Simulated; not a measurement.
# Fe2Sn2Tm, PBEsol: a self-consistent calculation at fixed positions

Program: an electronic-structure code (development build), plane waves with its own PAW datasets. The cell is a known structure type with other elements put in, then strained and with its atoms displaced. It was generated, and needn't be a real material.

## Input

Lengths are in Å, energies in eV and positions fractional. Keys for the starting density, mixing and convergence are left out.

```yaml
crystal:
  lattice:
    - [-0.009375, 4.1285, 0.009172]
    - [4.154259, -0.009375, -0.002407]
    - [2.075631, 2.047413, -5.458601]
  atoms:
    - { symbol: Fe, position: [0.778975, 0.249595, 0.490734] }
    - { symbol: Fe, position: [0.221384, 0.732146, 0.487674] }
    - { symbol: Sn, position: [0.400898, 0.386415, 0.200064] }
    - { symbol: Sn, position: [0.621348, 0.582308, 0.747157] }
    - { symbol: Tm, position: [0.998856, 0.975959, 0.034937] }
kpoints:
  mp_grid: { grid: [5, 5, 4], shift: [0.0, 0.5, 0.5] }
magnetization:
  spin_polarized: false
scf:
  occupations: { method: fermi_dirac }
  lower_state_search: "off"
hamiltonian:
  pseudopotentials: { kind: paw }
  xc: pbesol
basis:
  ecutwfc: 420
```

## Result

- Free energy: -33591.8334 eV per cell, -6718.3667 eV per atom (its zero depends on the PAW datasets)
- Energy extrapolated to zero smearing: -33591.5387 eV per cell
- Valence electrons: 83
- k-points at the start of the run: 50
- Spin: not polarised

Electrons near each atom are the smooth valence density's integral over a sphere (radii in Å: Fe 1.40, Sn 1.40, Tm 1.40). The spheres may overlap, only waves up to 11 Å⁻¹ are summed, and the values aren't ionic charges.

| Atom | Electrons |
|---|---|
| Fe 1 | 15.75 |
| Fe 2 | 15.73 |
| Sn 3 | 12.76 |
| Sn 4 | 12.76 |
| Tm 5 | 20.89 |

Long-wave Fourier components of the smooth valence density, as its integral over the cell times exp(-iG·r), in electrons:

| h k l | d, Å | Re | Im |
|---|---|---|---|
| 0 0 1 | 5.462 | -5.77 | -5.76 |
| 0 1 1 | 3.884 | 6.36 | -4.59 |
| 0 1 0 | 3.881 | 0.23 | 1.02 |
| 1 0 0 | 3.868 | 7.44 | 1.17 |
| 1 0 1 | 3.856 | -2.05 | -5.51 |
| 1 -1 0 | 2.935 | 8.75 | -3.62 |
| 1 1 1 | 2.922 | 9.33 | -0.61 |
| 0 1 2 | 2.740 | 21.0 | -0.72 |
| 1 0 -1 | 2.737 | 18.3 | 1.79 |
| 0 1 -1 | 2.737 | 21.6 | 4.93 |
| 0 0 2 | 2.731 | 21.2 | -8.12 |
| 1 0 2 | 2.725 | 25.7 | -3.52 |
| 1 -1 -1 | 2.590 | 35.7 | -1.85 |
| 1 -1 1 | 2.581 | 37.1 | -4.87 |

This state isn't known to be the ground state.
